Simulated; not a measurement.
# B2W4, a composed functional: a self-consistent calculation at fixed positions

Program: an electronic-structure code (development build), plane waves with its own PAW datasets. The cell matches entry 1511333 of the Crystallography Open Database, at 0.982 times its volume per atom.

## Input

Lengths are in Å, energies in eV and positions fractional. Keys for the starting density, mixing and convergence are left out.

```yaml
crystal:
  lattice:
    - [-2.76678075, 2.76678075, 2.357329]
    - [2.76678075, -2.76678075, 2.357329]
    - [2.76678075, 2.76678075, -2.357329]
  atoms:
    - { symbol: B, position: [0.25, 0.25, 0.0] }
    - { symbol: B, position: [0.75, 0.75, 0.0] }
    - { symbol: W, position: [0.6692, 0.1692, 0.8384] }
    - { symbol: W, position: [0.1692, 0.3308, 0.5] }
    - { symbol: W, position: [0.3308, 0.8308, 0.1616] }
    - { symbol: W, position: [0.8308, 0.6692, 0.5] }
kpoints:
  mp_grid: { grid: [5, 5, 5], shift: [0.5, 0.5, 0.5] }
magnetization:
  spin_polarized: false
scf:
  occupations: { method: cold, width: 0.0201 }
  lower_state_search: "off"
hamiltonian:
  pseudopotentials: { kind: paw }
  xc: { exchange: pbe, correlation: pbe }
basis:
  ecutwfc: 420
```

## Result

- Free energy: -41852.6316 eV per cell, -6975.4386 eV per atom (its zero depends on the PAW datasets)
- Energy extrapolated to zero smearing: -41852.6313 eV per cell
- Valence electrons: 62
- k-points at the start of the run: 18
- Spin: not polarised

Electrons near each atom are the smooth valence density's integral over a sphere (radii in Å: B 1.15, W 1.40). The spheres may overlap, only waves up to 11 Å⁻¹ are summed, and the values aren't ionic charges.

| Atom | Electrons |
|---|---|
| B 1 | 3.16 |
| B 2 | 3.16 |
| W 3 | 12.86 |
| W 4 | 12.86 |
| W 5 | 12.86 |
| W 6 | 12.86 |

Long-wave Fourier components of the smooth valence density, as its integral over the cell times exp(-iG·r), in electrons:

| h k l | d, Å | Re | Im |
|---|---|---|---|
| 0 0 1 | 3.913 | -5.17 | 0.00 |
| 1 -1 0 | 3.913 | -5.17 | 0.00 |
| 1 -1 1 | 2.767 | -11.7 | 0.00 |
| 1 -1 -1 | 2.767 | -11.7 | 0.00 |
| 1 1 -1 | 2.357 | 19.2 | 0.00 |
| 0 1 1 | 2.191 | 13.7 | 0.00 |
| 0 1 -2 | 2.191 | -13.7 | 0.00 |
| 1 0 1 | 2.191 | -13.7 | 0.00 |
| 1 0 -2 | 2.191 | 13.7 | 0.00 |
| 1 -2 0 | 2.191 | -13.7 | 0.00 |
| 1 -2 1 | 2.191 | 13.7 | 0.00 |
| 2 -1 0 | 2.191 | 13.7 | 0.00 |
| 2 -1 -1 | 2.191 | -13.7 | 0.00 |
| 0 2 -1 | 2.019 | -4.88 | 0.00 |

This state isn't known to be the ground state.
